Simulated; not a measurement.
# Zr4B8, PBE: a self-consistent calculation at fixed positions

Program: an electronic-structure code (development build), plane waves with its own PAW datasets. The cell is strained, with displaced atoms. It was generated, and needn't be a real material.

## Input

Lengths are in Å, energies in eV and positions fractional. Keys for the starting density, mixing and convergence are left out.

```yaml
crystal:
  lattice:
    - [3.301628, -0.040316, -3.542402]
    - [-3.352685, 5.656721, 0.016879]
    - [1.650973, 2.824552, 3.573939]
  atoms:
    - { symbol: Zr, position: [0.023067, 0.025932, 0.037194] }
    - { symbol: Zr, position: [0.002983, 0.469976, 0.02851] }
    - { symbol: Zr, position: [0.490127, 0.72895, 0.510924] }
    - { symbol: Zr, position: [0.513338, 0.227964, 0.512338] }
    - { symbol: B, position: [0.4254, 0.878605, 0.928253] }
    - { symbol: B, position: [0.372368, 0.359861, 0.92614] }
    - { symbol: B, position: [0.914445, 0.130616, 0.429851] }
    - { symbol: B, position: [0.914522, 0.606596, 0.432779] }
    - { symbol: B, position: [0.053326, 0.361952, 0.593088] }
    - { symbol: B, position: [0.07074, 0.846236, 0.625077] }
    - { symbol: B, position: [0.532449, 0.635855, 0.040903] }
    - { symbol: B, position: [0.607841, 0.122035, 0.066345] }
kpoints:
  mp_grid: { grid: [4, 3, 4], shift: [0.5, 0.0, 0.5] }
magnetization:
  spin_polarized: false
scf:
  occupations: { method: gaussian, width: 0.0206 }
  lower_state_search: "off"
hamiltonian:
  pseudopotentials: { kind: paw }
  xc: pbe
basis:
  ecutwfc: 420
```

## Result

- Free energy: -17991.7162 eV per cell, -1499.3097 eV per atom (its zero depends on the PAW datasets)
- Energy extrapolated to zero smearing: -17991.7161 eV per cell
- Valence electrons: 72
- k-points at the start of the run: 24
- Spin: not polarised

Electrons near each atom are the smooth valence density's integral over a sphere (radii in Å: Zr 1.40, B 1.15). The spheres may overlap, only waves up to 11 Å⁻¹ are summed, and the values aren't ionic charges.

| Atom | Electrons |
|---|---|
| Zr 1 | 10.33 |
| Zr 2 | 10.35 |
| Zr 3 | 10.19 |
| Zr 4 | 10.27 |
| B 5 | 3.20 |
| B 6 | 3.08 |
| B 7 | 3.08 |
| B 8 | 2.94 |
| B 9 | 3.25 |
| B 10 | 2.89 |
| B 11 | 3.02 |
| B 12 | 3.12 |

Long-wave Fourier components of the smooth valence density, as its integral over the cell times exp(-iG·r), in electrons:

| h k l | d, Å | Re | Im |
|---|---|---|---|
| 0 1 0 | 5.955 | 0.01 | -3.63 |
| 0 0 1 | 4.462 | 0.39 | -0.86 |
| 1 0 0 | 4.413 | 0.45 | -1.37 |
| 1 -1 0 | 4.151 | -2.11 | 3.51 |
| 0 1 1 | 4.085 | -0.46 | -2.85 |
| 1 -1 -1 | 3.854 | 0.81 | 2.83 |
| 1 0 -1 | 3.554 | 14.8 | 1.01 |
| 0 1 -1 | 3.212 | 1.30 | -1.55 |
| 1 1 0 | 3.145 | 0.48 | -2.89 |
| 1 -2 -1 | 2.990 | -0.85 | 3.66 |
| 0 2 0 | 2.977 | -1.19 | -2.95 |
| 1 -2 0 | 2.874 | 16.3 | -4.11 |
| 1 0 1 | 2.840 | 15.9 | -4.57 |
| 0 2 1 | 2.817 | 16.1 | 0.01 |

This state isn't known to be the ground state.
